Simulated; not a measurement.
# Cu2Ir4S8, r2SCAN +U: a self-consistent calculation at fixed positions

Program: an electronic-structure code (development build), plane waves with its own PAW datasets. The cell is strained, with displaced atoms. It was generated, and needn't be a real material.

## Input

Lengths are in Å, energies in eV and positions fractional. Keys for the starting density, mixing and convergence are left out.

```yaml
crystal:
  lattice:
    - [-0.002687, 5.030762, 4.846866]
    - [4.947666, 0.052332, 4.791848]
    - [4.969783, 4.997861, 0.030214]
  atoms:
    - { symbol: Cu, position: [0.962887, 0.026565, 0.020449] }
    - { symbol: Cu, position: [0.225268, 0.162561, 0.312734] }
    - { symbol: Ir, position: [0.661602, 0.621426, 0.629109] }
    - { symbol: Ir, position: [0.145549, 0.572919, 0.658887] }
    - { symbol: Ir, position: [0.643378, 0.648519, 0.138612] }
    - { symbol: Ir, position: [0.60795, 0.144707, 0.621733] }
    - { symbol: S, position: [0.379196, 0.359342, 0.407308] }
    - { symbol: S, position: [0.421068, 0.876001, 0.83657] }
    - { symbol: S, position: [0.384107, 0.376932, 0.831479] }
    - { symbol: S, position: [0.833083, 0.420822, 0.885073] }
    - { symbol: S, position: [0.838495, 0.356323, 0.438542] }
    - { symbol: S, position: [0.906451, 0.81878, 0.867387] }
    - { symbol: S, position: [0.389578, 0.795761, 0.385111] }
    - { symbol: S, position: [0.894276, 0.840721, 0.439991] }
kpoints:
  mp_grid: { grid: [3, 3, 3], shift: [0.0, 0.0, 0.5] }
magnetization:
  spin_polarized: false
scf:
  occupations: { method: gaussian, width: 0.0329 }
  lower_state_search: "off"
hamiltonian:
  pseudopotentials: { kind: paw }
  xc: r2scan
  hubbard:
    projectors: all-electron-ortho-atomic
    sites:
      - { species: Cu, l: d, u_eff: 4.28 }
      - { species: Ir, l: d, u_eff: 3.66 }
basis:
  ecutwfc: 500
```

## Result

- Free energy: -68293.8659 eV per cell, -4878.1333 eV per atom (its zero depends on the PAW datasets)
- Energy extrapolated to zero smearing: -68293.8650 eV per cell
- Valence electrons: 154
- k-points at the start of the run: 14
- Spin: not polarised

Electrons near each atom are the smooth valence density's integral over a sphere (radii in Å: Cu 1.40, Ir 1.40, S 1.32). The spheres may overlap, only waves up to 11 Å⁻¹ are summed, and the values aren't ionic charges.

| Atom | Electrons |
|---|---|
| Cu 1 | 18.52 |
| Cu 2 | 18.72 |
| Ir 3 | 16.59 |
| Ir 4 | 16.92 |
| Ir 5 | 16.60 |
| Ir 6 | 16.79 |
| S 7 | 5.61 |
| S 8 | 5.62 |
| S 9 | 5.96 |
| S 10 | 5.86 |
| S 11 | 5.82 |
| S 12 | 5.75 |
| S 13 | 6.16 |
| S 14 | 5.72 |

Eigenvalues of the Hubbard occupation matrices (for one spin):

- Cu 1 3d: 0.97 0.98 0.98 0.99 0.99
- Cu 2 3d: 0.97 0.98 0.98 0.99 0.99
- Ir 3 5d: 0.56 0.56 0.93 0.94 0.96
- Ir 4 5d: 0.57 0.58 0.92 0.94 0.96
- Ir 5 5d: 0.57 0.58 0.87 0.95 0.97
- Ir 6 5d: 0.55 0.57 0.93 0.94 0.95

Long-wave Fourier components of the smooth valence density, as its integral over the cell times exp(-iG·r), in electrons:

| h k l | d, Å | Re | Im |
|---|---|---|---|
| 1 0 0 | 5.712 | -1.59 | 9.97 |
| 1 1 1 | 5.706 | -13.3 | -7.70 |
| 0 0 1 | 5.659 | -13.0 | 8.71 |
| 0 1 0 | 5.626 | -0.91 | 1.94 |
| 1 0 1 | 4.987 | 5.26 | 5.68 |
| 0 1 1 | 4.960 | 5.19 | -7.69 |
| 1 1 0 | 4.804 | -4.07 | -8.63 |
| 1 1 2 | 3.524 | 32.9 | 1.74 |
| 1 -1 0 | 3.510 | 30.2 | -2.68 |
| 2 1 1 | 3.490 | 29.0 | 14.0 |
| 1 0 -1 | 3.459 | 28.3 | 12.2 |
| 1 2 1 | 3.442 | 25.1 | 7.58 |
| 0 1 -1 | 3.430 | 23.4 | 21.3 |
| 2 1 2 | 3.012 | 16.3 | -35.0 |

This state isn't known to be the ground state.
